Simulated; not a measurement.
# PtCdN6C6, a composed functional: a self-consistent calculation at fixed positions

Program: an electronic-structure code (development build), plane waves with its own PAW datasets. The cell is strained, with displaced atoms. It was generated, and needn't be a real material.

## Input

Lengths are in Å, energies in eV and positions fractional. Keys for the starting density, mixing and convergence are left out.

```yaml
crystal:
  lattice:
    - [-0.00106885, 5.41565886, 5.42358888]
    - [5.41875761, 0.00329224, 5.41922779]
    - [5.41774078, 5.41028095, 0.00430906]
  atoms:
    - { symbol: Pt, position: [0.9968513, 0.00230369, 0.99889807] }
    - { symbol: Cd, position: [0.50237824, 0.50076186, 0.49705881] }
    - { symbol: "N", position: [0.71423147, 0.7080273, 0.29366328] }
    - { symbol: "N", position: [0.27878101, 0.29240543, 0.71067109] }
    - { symbol: "N", position: [0.27564009, 0.72574063, 0.7174087] }
    - { symbol: "N", position: [0.70842321, 0.29233946, 0.2938743] }
    - { symbol: "N", position: [0.71851547, 0.28588034, 0.70859307] }
    - { symbol: "N", position: [0.28773264, 0.70914976, 0.28098562] }
    - { symbol: C, position: [0.82352996, 0.81600251, 0.17860567] }
    - { symbol: C, position: [0.17412261, 0.17896632, 0.829686] }
    - { symbol: C, position: [0.18940569, 0.80802311, 0.82162612] }
    - { symbol: C, position: [0.82501083, 0.17806624, 0.18421763] }
    - { symbol: C, position: [0.81205987, 0.19114231, 0.81461406] }
    - { symbol: C, position: [0.18467149, 0.81469253, 0.18829097] }
kpoints:
  mp_grid: { grid: [3, 3, 3], shift: [0.5, 0.0, 0.5] }
magnetization:
  spin_polarized: false
scf:
  occupations: { method: fermi_dirac }
  lower_state_search: "off"
hamiltonian:
  pseudopotentials: { kind: paw }
  xc: { exchange: { pbe: 0.8, rpw86: 0.2 }, correlation: lyp }
basis:
  ecutwfc: 420
```

## Result

- Free energy: -24601.6300 eV per cell, -1757.2593 eV per atom (its zero depends on the PAW datasets)
- Energy extrapolated to zero smearing: -24601.6300 eV per cell
- Valence electrons: 92
- k-points at the start of the run: 14
- Spin: not polarised

Electrons near each atom are the smooth valence density's integral over a sphere (radii in Å: Pt 1.40, Cd 1.40, N 1.02, C 1.06). The spheres may overlap, only waves up to 11 Å⁻¹ are summed, and the values aren't ionic charges.

| Atom | Electrons |
|---|---|
| Pt 1 | 18.00 |
| Cd 2 | 18.67 |
| N 3 | 5.27 |
| N 4 | 5.24 |
| N 5 | 5.70 |
| N 6 | 5.18 |
| N 7 | 5.52 |
| N 8 | 5.57 |
| C 9 | 4.67 |
| C 10 | 4.68 |
| C 11 | 5.31 |
| C 12 | 4.52 |
| C 13 | 5.02 |
| C 14 | 5.08 |

Long-wave Fourier components of the smooth valence density, as its integral over the cell times exp(-iG·r), in electrons:

| h k l | d, Å | Re | Im |
|---|---|---|---|
| 1 0 0 | 6.258 | 0.65 | 0.37 |
| 1 1 1 | 6.257 | 0.20 | 0.16 |
| 0 1 0 | 6.252 | -0.54 | 0.07 |
| 0 0 1 | 6.250 | -0.19 | -0.30 |
| 1 1 0 | 5.419 | 51.2 | -0.67 |
| 0 1 1 | 5.419 | 50.8 | 0.82 |
| 1 0 1 | 5.411 | 50.6 | 0.03 |
| 2 1 1 | 3.832 | 19.9 | -0.39 |
| 1 0 -1 | 3.832 | 20.6 | -1.54 |
| 1 2 1 | 3.832 | 20.1 | 0.58 |
| 1 -1 0 | 3.830 | 19.6 | 0.12 |
| 1 1 2 | 3.828 | 19.8 | 0.64 |
| 0 1 -1 | 3.826 | 20.4 | -0.54 |
| 2 1 0 | 3.269 | -1.76 | 0.57 |

This state isn't known to be the ground state.
